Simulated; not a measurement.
# MgZnAg2, PBE: a self-consistent calculation at fixed positions

Program: an electronic-structure code (development build), plane waves with its own PAW datasets. The cell is strained, with displaced atoms. It was generated, and needn't be a real material.

## Input

Lengths are in Å, energies in eV and positions fractional. Keys for the starting density, mixing and convergence are left out.

```yaml
crystal:
  lattice:
    - [0.013567, 3.234876, 3.182318]
    - [3.270452, -0.017009, 3.212894]
    - [3.237761, 3.232761, 0.015682]
  atoms:
    - { symbol: Mg, position: [0.021332, 0.924606, 0.059464] }
    - { symbol: Zn, position: [0.549942, 0.5153, 0.451699] }
    - { symbol: Ag, position: [0.241736, 0.28723, 0.218558] }
    - { symbol: Ag, position: [0.767569, 0.718198, 0.702118] }
kpoints:
  mp_grid: { grid: [5, 5, 5], shift: [0.0, 0.0, 0.5] }
magnetization:
  spin_polarized: false
scf:
  occupations: { method: fermi_dirac, width: 0.0157 }
  lower_state_search: "off"
hamiltonian:
  pseudopotentials: { kind: paw }
  xc: pbe
basis:
  ecutwfc: 420
```

## Result

- Free energy: -20423.7849 eV per cell, -5105.9462 eV per atom (its zero depends on the PAW datasets)
- Energy extrapolated to zero smearing: -20423.7845 eV per cell
- Valence electrons: 60
- k-points at the start of the run: 63
- Spin: not polarised

Electrons near each atom are the smooth valence density's integral over a sphere (radii in Å: Mg 1.40, Zn 1.40, Ag 1.40). The spheres may overlap, only waves up to 11 Å⁻¹ are summed, and the values aren't ionic charges.

| Atom | Electrons |
|---|---|
| Mg 1 | 9.23 |
| Zn 2 | 11.26 |
| Ag 3 | 18.17 |
| Ag 4 | 18.19 |

Long-wave Fourier components of the smooth valence density, as its integral over the cell times exp(-iG·r), in electrons:

| h k l | d, Å | Re | Im |
|---|---|---|---|
| 0 1 0 | 3.756 | -8.69 | 4.59 |
| 1 1 1 | 3.730 | 3.72 | 1.82 |
| 1 0 0 | 3.709 | 1.12 | 1.79 |
| 0 0 1 | 3.706 | -3.19 | -6.03 |
| 0 1 1 | 3.247 | -9.09 | -3.37 |
| 1 0 1 | 3.242 | -10.8 | -9.54 |
| 1 1 0 | 3.189 | -11.2 | 0.19 |
| 1 -1 0 | 2.301 | 30.9 | -5.30 |
| 1 2 1 | 2.292 | 30.3 | 4.55 |
| 1 1 2 | 2.288 | 29.7 | 7.25 |
| 0 1 -1 | 2.279 | 29.1 | -3.22 |
| 2 1 1 | 2.269 | 31.5 | -0.54 |
| 1 0 -1 | 2.259 | 30.1 | -7.86 |
| 0 2 1 | 1.966 | 5.98 | 4.01 |

This state isn't known to be the ground state.
